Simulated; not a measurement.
# OI, r2SCAN: a self-consistent calculation at fixed positions

Program: an electronic-structure code (development build), plane waves with its own PAW datasets. The system is an isolated atom, molecule or cluster in a periodic box.

## Input

Lengths are in Å, energies in eV and positions fractional. Keys for the starting density, mixing and convergence are left out.

```yaml
crystal:
  lattice:
    - [12.41681, 0.0, 0.0]
    - [0.0, 11.809265, 0.0]
    - [0.0, 0.0, 10.591133]
  atoms:
    - { symbol: O, position: [0.735079, 0.93722, 0.363565] }
    - { symbol: I, position: [0.630764, 0.86027, 0.227078] }
kpoints:
  mp_grid: { grid: [1, 1, 1], shift: [0.0, 0.0, 0.0] }
magnetization:
  spin_polarized: false
scf:
  occupations: { method: fermi_dirac }
  lower_state_search: "off"
hamiltonian:
  pseudopotentials: { kind: paw }
  xc: r2scan
basis:
  ecutwfc: 500
```

## Result

- Free energy: -8091.7354 eV per cell, -4045.8677 eV per atom (its zero depends on the PAW datasets)
- Energy extrapolated to zero smearing: -8091.6230 eV per cell
- Valence electrons: 23
- k-points at the start of the run: 1
- Spin: not polarised

Electrons near each atom are the smooth valence density's integral over a sphere (radii in Å: O 0.95, I 1.40). The spheres may overlap, only waves up to 11 Å⁻¹ are summed, and the values aren't ionic charges.

| Atom | Electrons |
|---|---|
| O 1 | 5.29 |
| I 2 | 14.89 |

Long-wave Fourier components of the smooth valence density, as its integral over the cell times exp(-iG·r), in electrons:

| h k l | d, Å | Re | Im |
|---|---|---|---|
| 1 0 0 | 12.417 | -11.6 | 17.9 |
| 0 1 0 | 11.809 | 15.9 | 14.7 |
| 0 0 1 | 10.591 | -1.70 | -20.4 |
| 1 1 0 | 8.557 | -18.3 | 4.41 |
| 1 -1 0 | 8.557 | 3.76 | 21.1 |
| 1 0 1 | 8.058 | 14.5 | 8.56 |
| 1 0 -1 | 8.058 | -16.7 | -13.0 |
| 0 1 1 | 7.885 | 11.2 | -13.6 |
| 0 1 -1 | 7.885 | -15.5 | 14.0 |
| 1 1 1 | 6.656 | 2.68 | 13.3 |
| 1 1 -1 | 6.656 | -3.38 | -20.1 |
| 1 -1 1 | 6.656 | 17.9 | -4.69 |
| 1 -1 -1 | 6.656 | -19.5 | 1.66 |
| 2 0 0 | 6.208 | -6.68 | -15.6 |

This state isn't known to be the ground state.
